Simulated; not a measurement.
# P4W8, r2SCAN: a self-consistent calculation at fixed positions

Program: an electronic-structure code (development build), plane waves with its own PAW datasets. The cell is a known structure type with other elements put in, at an estimated volume. It was generated, and needn't be a real material.

## Input

Lengths are in Å, energies in eV and positions fractional. Keys for the starting density, mixing and convergence are left out.

```yaml
crystal:
  lattice:
    - [5.24161, 0.0, 0.0]
    - [0.0, 6.669631, 0.0]
    - [0.0, 0.0, 5.767432]
  atoms:
    - { symbol: P, position: [0.0, 0.375, 0.25] }
    - { symbol: P, position: [0.5, 0.125, 0.75] }
    - { symbol: P, position: [0.0, 0.625, 0.75] }
    - { symbol: P, position: [0.5, 0.875, 0.25] }
    - { symbol: W, position: [0.245, 0.125, 0.083] }
    - { symbol: W, position: [0.255, 0.375, 0.583] }
    - { symbol: W, position: [0.745, 0.375, 0.917] }
    - { symbol: W, position: [0.755, 0.125, 0.417] }
    - { symbol: W, position: [0.755, 0.875, 0.917] }
    - { symbol: W, position: [0.745, 0.625, 0.417] }
    - { symbol: W, position: [0.255, 0.625, 0.083] }
    - { symbol: W, position: [0.245, 0.875, 0.583] }
kpoints:
  mp_grid: { grid: [4, 3, 3], shift: [0.5, 0.5, 0.0] }
magnetization:
  spin_polarized: false
scf:
  occupations: { method: methfessel_paxton, width: 0.0505 }
  lower_state_search: "off"
hamiltonian:
  pseudopotentials: { kind: paw }
  xc: r2scan
basis:
  ecutwfc: 500
```

## Result

- Free energy: -86207.3950 eV per cell, -7183.9496 eV per atom (its zero depends on the PAW datasets)
- Energy extrapolated to zero smearing: -86207.3952 eV per cell
- Valence electrons: 132
- k-points at the start of the run: 8
- Spin: not polarised

Electrons near each atom are the smooth valence density's integral over a sphere (radii in Å: P 1.39, W 1.40). The spheres may overlap, only waves up to 11 Å⁻¹ are summed, and the values aren't ionic charges.

| Atom | Electrons |
|---|---|
| P 1 | 5.97 |
| P 2 | 5.97 |
| P 3 | 5.97 |
| P 4 | 5.97 |
| W 5 | 12.51 |
| W 6 | 12.51 |
| W 7 | 12.51 |
| W 8 | 12.51 |
| W 9 | 12.51 |
| W 10 | 12.51 |
| W 11 | 12.51 |
| W 12 | 12.51 |

Long-wave Fourier components of the smooth valence density, as its integral over the cell times exp(-iG·r), in electrons:

| h k l | d, Å | Re | Im |
|---|---|---|---|
| 1 1 0 | 4.121 | -6.42 | 0.00 |
| 1 -1 0 | 4.121 | -6.42 | 0.00 |
| 1 1 1 | 3.353 | -6.95 | 0.00 |
| 1 1 -1 | 3.353 | 6.95 | 0.00 |
| 1 -1 1 | 3.353 | 6.95 | 0.00 |
| 1 -1 -1 | 3.353 | -6.95 | 0.00 |
| 0 2 1 | 2.887 | -21.1 | 0.00 |
| 0 2 -1 | 2.887 | 21.1 | 0.00 |
| 0 0 2 | 2.884 | 21.5 | 0.00 |
| 2 0 0 | 2.621 | -43.7 | 0.00 |
| 1 2 1 | 2.529 | -40.5 | 0.00 |
| 1 2 -1 | 2.529 | -40.5 | 0.00 |
| 1 -2 1 | 2.529 | 40.5 | 0.00 |
| 1 -2 -1 | 2.529 | 40.5 | 0.00 |

This state isn't known to be the ground state.
